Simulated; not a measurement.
# Al3Tb2Ge2Ni, r2SCAN: a self-consistent calculation at fixed positions

Program: an electronic-structure code (development build), plane waves with its own PAW datasets. The cell is a crystal's, with a point defect. It was generated, and needn't be a real material.

## Input

Lengths are in Å, energies in eV and positions fractional. Keys for the starting density, mixing and convergence are left out.

```yaml
crystal:
  lattice:
    - [-0.065796, 4.219332, -0.038446]
    - [4.166612, -0.065796, -0.037625]
    - [2.138421, 2.166703, -9.909109]
  atoms:
    - { symbol: Al, position: [0.550187, 0.070686, 0.866363] }
    - { symbol: Al, position: [0.922615, 0.439455, 0.134895] }
    - { symbol: Al, position: [0.441755, 0.920805, 0.135871] }
    - { symbol: Tb, position: [0.183945, 0.178607, 0.632571] }
    - { symbol: Tb, position: [0.80192, 0.812596, 0.378576] }
    - { symbol: Ge, position: [0.331954, 0.335141, 0.326382] }
    - { symbol: Ge, position: [0.66595, 0.642075, 0.67657] }
    - { symbol: Ni, position: [0.9845, 0.005985, 0.0032] }
kpoints:
  mp_grid: { grid: [5, 5, 2], shift: [0.0, 0.5, 0.0] }
magnetization:
  spin_polarized: false
scf:
  occupations: { method: fermi_dirac }
  lower_state_search: standard
hamiltonian:
  pseudopotentials: { kind: paw }
  xc: r2scan
basis:
  ecutwfc: 500
```

## Result

- Free energy: -35978.7816 eV per cell, -4497.3477 eV per atom (its zero depends on the PAW datasets)
- Energy extrapolated to zero smearing: -35978.6399 eV per cell
- Valence electrons: 93
- k-points at the start of the run: 26
- Spin: not polarised

Electrons near each atom are the smooth valence density's integral over a sphere (radii in Å: Al 1.40, Tb 1.40, Ge 1.40, Ni 1.38). The spheres may overlap, only waves up to 11 Å⁻¹ are summed, and the values aren't ionic charges.

| Atom | Electrons |
|---|---|
| Al 1 | 2.02 |
| Al 2 | 2.06 |
| Al 3 | 2.15 |
| Tb 4 | 16.77 |
| Tb 5 | 16.82 |
| Ge 6 | 13.10 |
| Ge 7 | 13.04 |
| Ni 8 | 17.77 |

Long-wave Fourier components of the smooth valence density, as its integral over the cell times exp(-iG·r), in electrons:

| h k l | d, Å | Re | Im |
|---|---|---|---|
| 0 0 1 | 9.869 | -14.5 | -1.26 |
| 0 0 2 | 4.934 | 0.63 | -1.93 |
| 1 0 1 | 4.140 | 13.8 | 0.85 |
| 1 0 0 | 4.109 | 13.2 | 2.45 |
| 0 1 1 | 4.090 | 16.2 | -1.15 |
| 0 1 0 | 4.060 | 15.0 | -1.46 |
| 1 0 2 | 3.581 | 11.3 | 0.42 |
| 0 1 2 | 3.548 | 12.4 | 1.80 |
| 1 0 -1 | 3.521 | 11.5 | 0.96 |
| 0 1 -1 | 3.490 | 11.5 | -0.74 |
| 0 0 3 | 3.289 | 50.9 | -3.63 |
| 1 -1 0 | 3.011 | 54.6 | 0.90 |
| 1 1 1 | 2.917 | 53.7 | 2.65 |
| 1 0 3 | 2.909 | 27.1 | -0.91 |

This state isn't known to be the ground state.
